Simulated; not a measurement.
# Cs2MoBr6, r2SCAN: a self-consistent calculation at fixed positions

Program: an electronic-structure code (development build), plane waves with its own PAW datasets. The cell is a known structure type with other elements put in, at an estimated volume. It was generated, and needn't be a real material.

## Input

Lengths are in Å, energies in eV and positions fractional. Keys for the starting density, mixing and convergence are left out.

```yaml
crystal:
  lattice:
    - [0.0, 5.285181, 5.285181]
    - [5.285181, 0.0, 5.285181]
    - [5.285181, 5.285181, 0.0]
  atoms:
    - { symbol: Cs, position: [0.25, 0.25, 0.25] }
    - { symbol: Cs, position: [0.75, 0.75, 0.75] }
    - { symbol: Mo, position: [0.0, 0.0, 0.0] }
    - { symbol: Br, position: [0.2306, 0.7694, 0.2306] }
    - { symbol: Br, position: [0.2306, 0.7694, 0.7694] }
    - { symbol: Br, position: [0.7694, 0.2306, 0.7694] }
    - { symbol: Br, position: [0.7694, 0.2306, 0.2306] }
    - { symbol: Br, position: [0.2306, 0.2306, 0.7694] }
    - { symbol: Br, position: [0.7694, 0.7694, 0.2306] }
kpoints:
  mp_grid: { grid: [3, 3, 3], shift: [0.0, 0.0, 0.0] }
magnetization:
  spin_polarized: false
scf:
  occupations: { method: fermi_dirac, width: 0.1263 }
  lower_state_search: "off"
hamiltonian:
  pseudopotentials: { kind: paw }
  xc: r2scan
basis:
  ecutwfc: 500
```

## Result

- Free energy: -33108.0269 eV per cell, -3678.6697 eV per atom (its zero depends on the PAW datasets)
- Energy extrapolated to zero smearing: -33107.8208 eV per cell
- Valence electrons: 74
- k-points at the start of the run: 4
- Spin: not polarised

Electrons near each atom are the smooth valence density's integral over a sphere (radii in Å: Cs 1.40, Mo 1.40, Br 1.40). The spheres may overlap, only waves up to 11 Å⁻¹ are summed, and the values aren't ionic charges.

| Atom | Electrons |
|---|---|
| Cs 1 | 6.68 |
| Cs 2 | 6.68 |
| Mo 3 | 12.78 |
| Br 4 | 6.19 |
| Br 5 | 6.19 |
| Br 6 | 6.19 |
| Br 7 | 6.19 |
| Br 8 | 6.19 |
| Br 9 | 6.19 |

Long-wave Fourier components of the smooth valence density, as its integral over the cell times exp(-iG·r), in electrons:

| h k l | d, Å | Re | Im |
|---|---|---|---|
| 0 0 1 | 6.103 | 15.9 | 0.00 |
| 0 1 0 | 6.103 | 15.9 | 0.00 |
| 1 0 0 | 6.103 | 15.9 | 0.00 |
| 1 1 1 | 6.103 | 15.9 | 0.00 |
| 0 1 1 | 5.285 | 10.0 | 0.00 |
| 1 0 1 | 5.285 | 10.0 | 0.00 |
| 1 1 0 | 5.285 | 10.0 | 0.00 |
| 0 1 -1 | 3.737 | 10.2 | 0.00 |
| 1 0 -1 | 3.737 | 10.2 | 0.00 |
| 1 1 2 | 3.737 | 10.2 | 0.00 |
| 1 -1 0 | 3.737 | 10.2 | 0.00 |
| 1 2 1 | 3.737 | 10.2 | 0.00 |
| 2 1 1 | 3.737 | 10.2 | 0.00 |
| 0 1 2 | 3.187 | 7.32 | 0.00 |

This state isn't known to be the ground state.
